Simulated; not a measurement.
# Cr4F8, PBE +U: a self-consistent calculation at fixed positions

Program: an electronic-structure code (development build), plane waves with its own PAW datasets. The cell matches entry 9009095 of the Crystallography Open Database, at 0.997 times its volume per atom.

## Input

Lengths are in Å, energies in eV and positions fractional. Keys for the starting density, mixing and convergence are left out.

```yaml
crystal:
  lattice:
    - [4.72676283, 0.0, 0.0]
    - [0.0, 9.42555665, 0.0]
    - [-0.39634086, 0.0, 3.47861576]
  atoms:
    - { symbol: Cr, position: [0.0, 0.0, 0.0] }
    - { symbol: Cr, position: [0.0, 0.5, 0.0] }
    - { symbol: Cr, position: [0.5, 0.25, 0.5] }
    - { symbol: Cr, position: [0.5, 0.75, 0.5] }
    - { symbol: F, position: [0.297, 0.1485, 0.044] }
    - { symbol: F, position: [0.297, 0.6485, 0.044] }
    - { symbol: F, position: [0.203, 0.3985, 0.456] }
    - { symbol: F, position: [0.203, 0.8985, 0.456] }
    - { symbol: F, position: [0.703, 0.3515, 0.956] }
    - { symbol: F, position: [0.703, 0.8515, 0.956] }
    - { symbol: F, position: [0.797, 0.1015, 0.544] }
    - { symbol: F, position: [0.797, 0.6015, 0.544] }
kpoints:
  mp_grid: { grid: [4, 2, 5], shift: [0.5, 0.0, 0.5] }
magnetization:
  spin_polarized: true
scf:
  occupations: { method: fermi_dirac }
hamiltonian:
  pseudopotentials: { kind: paw }
  xc: pbe
  hubbard: { projectors: atomic, sites: [{ species: Cr, l: d, u_eff: 1.27 }] }
basis:
  ecutwfc: 420
```

## Result

- Free energy: -19979.8700 eV per cell, -1664.9892 eV per atom (its zero depends on the PAW datasets)
- Energy extrapolated to zero smearing: -19979.8687 eV per cell
- Valence electrons: 112
- k-points at the start of the run: 20 (the crystal's symmetry wasn't imposed)
- Spin: collinear
- Total spin moment of the cell: about -16.0 μB

Electrons near each atom are the smooth valence density's integral over a sphere (radii in Å: Cr 1.40, F 0.96). The spheres may overlap, only waves up to 11 Å⁻¹ are summed, and the values aren't ionic charges. The spin moments are the program's own, from other spheres that don't overlap.

| Atom | Electrons | Spin moment, μB |
|---|---|---|
| Cr 1 | 13.37 | -3.08 |
| Cr 2 | 13.37 | -3.08 |
| Cr 3 | 13.37 | -3.08 |
| Cr 4 | 13.37 | -3.08 |
| F 5 | 6.75 | -0.03 |
| F 6 | 6.75 | -0.03 |
| F 7 | 6.75 | -0.03 |
| F 8 | 6.75 | -0.03 |
| F 9 | 6.75 | -0.03 |
| F 10 | 6.75 | -0.03 |
| F 11 | 6.75 | -0.03 |
| F 12 | 6.75 | -0.03 |

Long-wave Fourier components of the smooth valence density, as its integral over the cell times exp(-iG·r), in electrons:

| h k l | d, Å | Re | Im |
|---|---|---|---|
| 1 2 0 | 3.327 | 43.5 | 0.00 |
| 1 -2 0 | 3.327 | 43.5 | 0.00 |
| 1 0 -1 | 2.960 | 36.2 | 0.00 |
| 0 2 1 | 2.799 | 24.0 | 0.00 |
| 0 2 -1 | 2.799 | 24.0 | 0.00 |
| 1 0 1 | 2.655 | 12.6 | 0.00 |
| 1 2 -1 | 2.507 | -37.4 | 0.00 |
| 1 -2 -1 | 2.507 | 37.4 | 0.00 |
| 0 4 0 | 2.356 | 0.68 | 0.00 |
| 2 0 0 | 2.348 | 0.66 | 0.00 |
| 1 2 1 | 2.313 | -29.7 | 0.00 |
| 1 -2 1 | 2.313 | 29.7 | 0.00 |
| 1 4 0 | 2.106 | 18.1 | 0.00 |
| 1 -4 0 | 2.106 | -18.1 | 0.00 |

This state isn't known to be the ground state.
